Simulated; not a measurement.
# Rb3Au3Sb2, PBE with spin-orbit coupling: a self-consistent calculation at fixed positions

Program: an electronic-structure code (development build), plane waves with its own PAW datasets. The cell matches entry 1510512 of the Crystallography Open Database, at 0.995 times its volume per atom.

## Input

Lengths are in Å, energies in eV and positions fractional. Keys for the starting density, mixing and convergence are left out.

```yaml
crystal:
  lattice:
    - [3.215852, 5.570017, 0.0]
    - [-3.215852, 5.570017, 0.0]
    - [-3.215852, 1.856669, 7.217324]
  atoms:
    - { symbol: Rb, position: [0.5, 0.0, 0.5] }
    - { symbol: Rb, position: [0.0813, 0.8374, 0.2439] }
    - { symbol: Rb, position: [0.9187, 0.1626, 0.7561] }
    - { symbol: Au, position: [0.5, 0.5, 0.0] }
    - { symbol: Au, position: [0.0, 0.5, 0.0] }
    - { symbol: Au, position: [0.5, 0.0, 0.0] }
    - { symbol: Sb, position: [0.2471, 0.5058, 0.7413] }
    - { symbol: Sb, position: [0.7529, 0.4942, 0.2587] }
kpoints:
  mp_grid: { grid: [4, 4, 3], shift: [0.0, 0.0, 0.5] }
magnetization:
  noncollinear: true
  spin_orbit: true
scf:
  occupations: { method: gaussian, width: 0.2626 }
hamiltonian:
  pseudopotentials: { kind: paw_fr }
  xc: pbe
basis:
  ecutwfc: 420
```

## Result

- Free energy: -62341.2793 eV per cell, -7792.6599 eV per atom (its zero depends on the PAW datasets)
- Energy extrapolated to zero smearing: -62341.2792 eV per cell
- Valence electrons: 114
- k-points at the start of the run: 17
- Spin: spinor wavefunctions, with every site's spin moment under 0.01 μB

Electrons near each atom are the smooth valence density's integral over a sphere (radii in Å: Rb 1.40, Au 1.40, Sb 1.40). The spheres may overlap, only waves up to 11 Å⁻¹ are summed, and the values aren't ionic charges.

| Atom | Electrons |
|---|---|
| Rb 1 | 7.44 |
| Rb 2 | 7.48 |
| Rb 3 | 7.48 |
| Au 4 | 17.86 |
| Au 5 | 17.86 |
| Au 6 | 17.86 |
| Sb 7 | 13.28 |
| Sb 8 | 13.28 |

Long-wave Fourier components of the smooth valence density, as its integral over the cell times exp(-iG·r), in electrons:

| h k l | d, Å | Re | Im |
|---|---|---|---|
| 0 0 1 | 7.217 | 43.8 | 0.00 |
| 1 1 0 | 5.394 | -10.7 | 0.00 |
| 0 1 1 | 5.394 | -10.7 | 0.00 |
| 1 0 0 | 5.394 | -10.7 | 0.00 |
| 1 1 1 | 4.953 | -26.9 | 0.00 |
| 0 1 0 | 4.953 | -26.9 | 0.00 |
| 1 0 -1 | 4.953 | -26.9 | 0.00 |
| 1 1 -1 | 3.882 | 7.70 | 0.00 |
| 0 1 2 | 3.882 | 7.70 | 0.00 |
| 1 0 1 | 3.882 | 7.70 | 0.00 |
| 0 0 2 | 3.609 | 14.9 | 0.00 |
| 1 1 2 | 3.419 | -23.9 | 0.00 |
| 0 1 -1 | 3.419 | -23.9 | 0.00 |
| 1 0 -2 | 3.419 | -23.9 | 0.00 |

This state isn't known to be the ground state.
